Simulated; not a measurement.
# LaZr2Rb, LDA: a self-consistent calculation at fixed positions

Program: an electronic-structure code (development build), plane waves with its own PAW datasets. The cell is a known structure type with other elements put in, at an estimated volume. It was generated, and needn't be a real material.

## Input

Lengths are in Å, energies in eV and positions fractional. Keys for the starting density, mixing and convergence are left out.

```yaml
crystal:
  lattice:
    - [4.240347, 0.0, 0.0]
    - [-2.120173, 3.672253, 0.0]
    - [-2.120173, 1.224084, 7.544314]
  atoms:
    - { symbol: La, position: [0.5, 0.5, 0.5] }
    - { symbol: Zr, position: [0.2337, 0.7663, 0.7011] }
    - { symbol: Zr, position: [0.7663, 0.2337, 0.2989] }
    - { symbol: Rb, position: [0.0, 0.0, 0.0] }
kpoints:
  mp_grid: { grid: [5, 5, 3], shift: [0.5, 0.5, 0.0] }
magnetization:
  spin_polarized: false
scf:
  occupations: { method: fermi_dirac, width: 0.0749 }
  lower_state_search: "off"
hamiltonian:
  pseudopotentials: { kind: paw }
  xc: lda
basis:
  ecutwfc: 420
```

## Result

- Free energy: -17396.3576 eV per cell, -4349.0894 eV per atom (its zero depends on the PAW datasets)
- Energy extrapolated to zero smearing: -17396.3015 eV per cell
- Valence electrons: 44
- k-points at the start of the run: 24
- Spin: not polarised

Electrons near each atom are the smooth valence density's integral over a sphere (radii in Å: La 1.40, Zr 1.40, Rb 1.40). The spheres may overlap, only waves up to 11 Å⁻¹ are summed, and the values aren't ionic charges.

| Atom | Electrons |
|---|---|
| La 1 | 8.75 |
| Zr 2 | 10.14 |
| Zr 3 | 10.14 |
| Rb 4 | 7.57 |

Long-wave Fourier components of the smooth valence density, as its integral over the cell times exp(-iG·r), in electrons:

| h k l | d, Å | Re | Im |
|---|---|---|---|
| 0 0 1 | 7.544 | -7.98 | 0.00 |
| 0 0 2 | 3.772 | -1.12 | 0.00 |
| 0 1 0 | 3.625 | 1.20 | 0.00 |
| 1 0 0 | 3.625 | 1.20 | 0.00 |
| 1 -1 -1 | 3.625 | 1.20 | 0.00 |
| 0 1 1 | 3.493 | -3.49 | 0.00 |
| 1 0 -1 | 3.493 | -3.49 | 0.00 |
| 1 -1 0 | 3.493 | -3.48 | 0.00 |
| 0 1 -1 | 3.080 | 19.5 | 0.00 |
| 1 0 1 | 3.080 | 19.5 | 0.00 |
| 1 -1 -2 | 3.080 | 19.5 | 0.00 |
| 0 1 2 | 2.852 | 5.82 | 0.00 |
| 1 0 -2 | 2.852 | 5.82 | 0.00 |
| 1 -1 1 | 2.852 | 5.81 | 0.00 |

This state isn't known to be the ground state.
